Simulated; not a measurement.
# O5FeTlBa2, PBEsol: a self-consistent calculation at fixed positions

Program: an electronic-structure code (development build), plane waves with its own PAW datasets. The cell is a known structure type with other elements put in, at an estimated volume. It was generated, and needn't be a real material.

## Input

Lengths are in Å, energies in eV and positions fractional. Keys for the starting density, mixing and convergence are left out.

```yaml
crystal:
  lattice:
    - [3.79074154, 0.0, 0.0]
    - [0.0, 3.79074154, 0.0]
    - [0.0, 0.0, 9.39316153]
  atoms:
    - { symbol: O, position: [0.5, 0.5, 0.0] }
    - { symbol: Fe, position: [0.0, 0.0, 0.5] }
    - { symbol: O, position: [0.5, 0.0, 0.5] }
    - { symbol: O, position: [0.0, 0.5, 0.5] }
    - { symbol: Tl, position: [0.0, 0.0, 0.0] }
    - { symbol: O, position: [0.0, 0.0, 0.3] }
    - { symbol: O, position: [0.0, 0.0, 0.7] }
    - { symbol: Ba, position: [0.5, 0.5, 0.308] }
    - { symbol: Ba, position: [0.5, 0.5, 0.692] }
kpoints:
  mp_grid: { grid: [5, 5, 2], shift: [0.0, 0.0, 0.5] }
magnetization:
  spin_polarized: false
scf:
  occupations: { method: gaussian, width: 0.1168 }
  lower_state_search: "off"
hamiltonian:
  pseudopotentials: { kind: paw }
  xc: pbesol
basis:
  ecutwfc: 420
```

## Result

- Free energy: -30276.6951 eV per cell, -3364.0772 eV per atom (its zero depends on the PAW datasets)
- Energy extrapolated to zero smearing: -30276.6504 eV per cell
- Valence electrons: 79
- k-points at the start of the run: 6
- Spin: not polarised

Electrons near each atom are the smooth valence density's integral over a sphere (radii in Å: O 0.95, Fe 1.40, Tl 1.40, Ba 1.40). The spheres may overlap, only waves up to 11 Å⁻¹ are summed, and the values aren't ionic charges.

| Atom | Electrons |
|---|---|
| O 1 | 5.39 |
| Fe 2 | 17.21 |
| O 3 | 5.71 |
| O 4 | 5.71 |
| Tl 5 | 11.10 |
| O 6 | 5.61 |
| O 7 | 5.61 |
| Ba 8 | 7.51 |
| Ba 9 | 7.51 |

Long-wave Fourier components of the smooth valence density, as its integral over the cell times exp(-iG·r), in electrons:

| h k l | d, Å | Re | Im |
|---|---|---|---|
| 0 0 1 | 9.393 | -19.0 | 0.00 |
| 0 0 2 | 4.697 | 21.4 | 0.00 |
| 0 1 0 | 3.791 | 16.2 | 0.00 |
| 1 0 0 | 3.791 | 16.2 | 0.00 |
| 0 1 1 | 3.515 | -8.91 | 0.00 |
| 0 1 -1 | 3.515 | -8.91 | 0.00 |
| 1 0 1 | 3.515 | -8.91 | 0.00 |
| 1 0 -1 | 3.515 | -8.91 | 0.00 |
| 0 0 3 | 3.131 | 5.39 | 0.00 |
| 0 1 2 | 2.950 | 11.3 | 0.00 |
| 0 1 -2 | 2.950 | 11.3 | 0.00 |
| 1 0 2 | 2.950 | 11.3 | 0.00 |
| 1 0 -2 | 2.950 | 11.3 | 0.00 |
| 1 1 0 | 2.680 | 26.2 | 0.00 |

This state isn't known to be the ground state.
